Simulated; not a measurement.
# O3LaV, HSE06: a self-consistent calculation at fixed positions

Program: an electronic-structure code (development build), plane waves with its own PAW datasets. The cell is a known structure type with other elements put in, then strained and with its atoms displaced. It was generated, and needn't be a real material.

## Input

Lengths are in Å, energies in eV and positions fractional. Keys for the starting density, mixing and convergence are left out.

```yaml
crystal:
  lattice:
    - [3.886231, -0.008484, -0.019957]
    - [-0.008484, 3.98126, 0.041187]
    - [-0.019957, 0.041187, 3.947046]
  atoms:
    - { symbol: O, position: [0.543928, 0.519886, 0.000636] }
    - { symbol: O, position: [0.006733, 0.51922, 0.507222] }
    - { symbol: O, position: [0.53047, 0.021409, 0.422469] }
    - { symbol: La, position: [0.982824, 0.03029, 0.968721] }
    - { symbol: V, position: [0.485875, 0.482194, 0.496669], spin: 2.0 }
kpoints:
  mp_grid: { grid: [3, 3, 3], shift: [0, 0, 0] }
magnetization:
  spin_polarized: true
scf:
  occupations: { method: cold, width: 0.0225 }
hamiltonian:
  pseudopotentials: { kind: paw }
  xc: hse06
basis:
  ecutwfc: 420
```

## Result

The hybrid ran on the mesh above. Its free energy and density were then corrected to a 5×5×5 mesh, by adding the change that a PBE run showed between the two meshes.

- Free energy: -10874.9013 eV per cell, -2174.9803 eV per atom (its zero depends on the PAW datasets)
- Valence electrons: 42
- k-points at the start of the run: 14
- Spin: collinear
- Total spin moment of the cell: about 2.0 μB

Electrons near each atom are the smooth valence density's integral over a sphere (radii in Å: O 0.95, La 1.40, V 1.40). The spheres may overlap, only waves up to 11 Å⁻¹ are summed, and the values aren't ionic charges. The spin moments are the program's own, from other spheres that don't overlap.

| Atom | Electrons | Spin moment, μB |
|---|---|---|
| O 1 | 5.76 | 0.03 |
| O 2 | 5.79 | 0.01 |
| O 3 | 5.77 | 0.02 |
| La 4 | 8.04 | 0.02 |
| V 5 | 13.21 | 1.40 |

Long-wave Fourier components of the smooth valence density, as its integral over the cell times exp(-iG·r), in electrons:

| h k l | d, Å | Re | Im |
|---|---|---|---|
| 0 1 0 | 3.981 | -9.15 | -1.63 |
| 0 0 1 | 3.946 | -8.60 | -1.29 |
| 1 0 0 | 3.886 | -8.86 | 1.96 |
| 0 1 1 | 2.832 | 7.35 | -0.62 |
| 1 -1 0 | 2.787 | 6.80 | 0.10 |
| 1 0 -1 | 2.783 | 6.15 | -1.34 |
| 1 1 0 | 2.775 | 6.70 | 1.71 |
| 0 1 -1 | 2.774 | 7.40 | 2.16 |
| 1 0 1 | 2.755 | 6.64 | 4.73 |
| 1 -1 -1 | 2.300 | 5.89 | -1.46 |
| 1 1 1 | 2.278 | 6.13 | -2.82 |
| 1 1 -1 | 2.262 | 4.94 | -6.20 |
| 1 -1 1 | 2.253 | 5.69 | 2.08 |
| 0 2 0 | 1.990 | 15.6 | -1.53 |

This state isn't known to be the ground state. A hybrid can settle in a wrong state on a partly filled d or f shell, so these values are doubtful.
